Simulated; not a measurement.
# Ir6Hf2TbSi2H2, PBE: a self-consistent calculation at fixed positions

Program: an electronic-structure code (development build), plane waves with its own PAW datasets. The cell is a stack of two films. It was generated, and needn't be a real material.

## Input

Lengths are in Å, energies in eV and positions fractional. Keys for the starting density, mixing and convergence are left out.

```yaml
crystal:
  lattice:
    - [3.87766, 0.164142, 0.002761]
    - [0.164142, 4.132594, 0.024931]
    - [0.00933, 0.084245, 13.276948]
  atoms:
    - { symbol: Ir, position: [0.456109, 0.670638, 0.081821] }
    - { symbol: Ir, position: [0.433342, 0.689987, 0.373186] }
    - { symbol: Ir, position: [0.977509, 0.661925, 0.232236] }
    - { symbol: Ir, position: [0.936493, 0.650269, 0.535141] }
    - { symbol: Ir, position: [0.434345, 0.156478, 0.218763] }
    - { symbol: Ir, position: [0.423874, 0.188454, 0.53014] }
    - { symbol: Hf, position: [0.955127, 0.188417, 0.074475] }
    - { symbol: Hf, position: [0.924373, 0.180319, 0.382184] }
    - { symbol: Tb, position: [0.201559, 0.359107, 0.862243] }
    - { symbol: Si, position: [0.67266, 0.86974, 0.940694] }
    - { symbol: Si, position: [0.670515, 0.869918, 0.77824] }
    - { symbol: H, position: [0.684056, 0.340751, 0.699392] }
    - { symbol: H, position: [0.188537, 0.904448, 0.684674] }
kpoints:
  mp_grid: { grid: [5, 5, 2], shift: [0.0, 0.5, 0.5] }
magnetization:
  spin_polarized: false
scf:
  occupations: { method: fermi_dirac }
  lower_state_search: "off"
hamiltonian:
  pseudopotentials: { kind: paw }
  xc: pbe
basis:
  ecutwfc: 420
```

## Result

- Free energy: -114297.1974 eV per cell, -8792.0921 eV per atom (its zero depends on the PAW datasets)
- Energy extrapolated to zero smearing: -114296.6997 eV per cell
- Valence electrons: 183
- k-points at the start of the run: 25
- Spin: not polarised

Electrons near each atom are the smooth valence density's integral over a sphere (radii in Å: Ir 1.40, Hf 1.40, Tb 1.40, Si 1.40, H 0.66). The spheres may overlap, only waves up to 11 Å⁻¹ are summed, and the values aren't ionic charges.

| Atom | Electrons |
|---|---|
| Ir 1 | 16.25 |
| Ir 2 | 16.04 |
| Ir 3 | 16.10 |
| Ir 4 | 15.75 |
| Ir 5 | 16.11 |
| Ir 6 | 15.82 |
| Hf 7 | 24.22 |
| Hf 8 | 24.17 |
| Tb 9 | 16.96 |
| Si 10 | 4.02 |
| Si 11 | 3.31 |
| H 12 | 0.49 |
| H 13 | 0.49 |

Long-wave Fourier components of the smooth valence density, as its integral over the cell times exp(-iG·r), in electrons:

| h k l | d, Å | Re | Im |
|---|---|---|---|
| 0 0 1 | 13.276 | -5.12 | -53.4 |
| 0 0 2 | 6.638 | 18.0 | 4.04 |
| 0 0 3 | 4.425 | -18.0 | -14.3 |
| 0 1 0 | 4.122 | -2.41 | -24.3 |
| 0 1 1 | 3.950 | -3.18 | -15.2 |
| 0 1 -1 | 3.923 | -2.25 | 2.31 |
| 1 0 0 | 3.868 | 17.8 | -7.35 |
| 1 0 1 | 3.714 | 10.2 | -13.2 |
| 1 0 -1 | 3.713 | -6.16 | -1.91 |
| 0 1 2 | 3.521 | 9.38 | -11.9 |
| 0 1 -2 | 3.482 | -6.88 | -3.38 |
| 1 0 2 | 3.343 | 11.8 | 10.5 |
| 1 0 -2 | 3.341 | -1.48 | 0.93 |
| 0 0 4 | 3.319 | -18.0 | -30.0 |

This state isn't known to be the ground state.
